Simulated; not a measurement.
# Ta2Se4Sn2, PBE: a self-consistent calculation at fixed positions

Program: an electronic-structure code (development build), plane waves with its own PAW datasets. The cell is a known structure type with other elements put in, at an estimated volume. It was generated, and needn't be a real material.

## Input

Lengths are in Å, energies in eV and positions fractional. Keys for the starting density, mixing and convergence are left out.

```yaml
crystal:
  lattice:
    - [1.698472, 2.941838, 0.0]
    - [-1.698472, 2.941838, 0.0]
    - [0.0, 0.0, 17.922021]
  atoms:
    - { symbol: Ta, position: [0.3333, 0.3334, 0.25] }
    - { symbol: Ta, position: [0.6666, 0.6667, 0.75] }
    - { symbol: Se, position: [0.0, 0.0, 0.16] }
    - { symbol: Se, position: [0.0, 0.0, 0.66] }
    - { symbol: Se, position: [0.0, 0.0, 0.34] }
    - { symbol: Se, position: [0.0, 0.0, 0.84] }
    - { symbol: Sn, position: [0.0, 0.0, 0.0] }
    - { symbol: Sn, position: [0.0, 0.0, 0.5] }
kpoints:
  mp_grid: { grid: [6, 6, 1], shift: [0.0, 0.0, 0.5] }
magnetization:
  spin_polarized: false
scf:
  occupations: { method: fermi_dirac }
  lower_state_search: "off"
hamiltonian:
  pseudopotentials: { kind: paw }
  xc: pbe
basis:
  ecutwfc: 420
```

## Result

- Free energy: -53794.0711 eV per cell, -6724.2589 eV per atom (its zero depends on the PAW datasets)
- Energy extrapolated to zero smearing: -53794.0058 eV per cell
- Valence electrons: 118
- k-points at the start of the run: 13
- Spin: not polarised

Electrons near each atom are the smooth valence density's integral over a sphere (radii in Å: Ta 1.40, Se 1.40, Sn 1.40). The spheres may overlap, only waves up to 11 Å⁻¹ are summed, and the values aren't ionic charges.

| Atom | Electrons |
|---|---|
| Ta 1 | 11.47 |
| Ta 2 | 11.47 |
| Se 3 | 15.32 |
| Se 4 | 15.32 |
| Se 5 | 15.32 |
| Se 6 | 15.32 |
| Sn 7 | 12.07 |
| Sn 8 | 12.07 |

Long-wave Fourier components of the smooth valence density, as the integral over the cell of the density times exp(-iG·r), in electrons:

| h k l | d, Å | Re | Im |
|---|---|---|---|
| 0 0 2 | 8.961 | -23.8 | 0.00 |
| 0 0 4 | 4.481 | 6.09 | 0.00 |
| 0 0 6 | 2.987 | 45.5 | 0.00 |
| 0 1 0 | 2.942 | 52.5 | 0.00 |
| 1 0 0 | 2.942 | 52.5 | 0.00 |
| 1 1 0 | 2.942 | 52.5 | 0.00 |
| 0 1 1 | 2.903 | -10.9 | 0.00 |
| 0 1 -1 | 2.903 | 10.9 | 0.00 |
| 1 0 1 | 2.903 | -10.9 | 0.00 |
| 1 0 -1 | 2.903 | 10.9 | 0.00 |
| 1 1 1 | 2.903 | 10.9 | 0.00 |
| 1 1 -1 | 2.903 | -10.9 | 0.00 |
| 0 1 2 | 2.795 | 3.53 | 0.00 |
| 0 1 -2 | 2.795 | 3.53 | 0.00 |

This state isn't known to be the ground state.
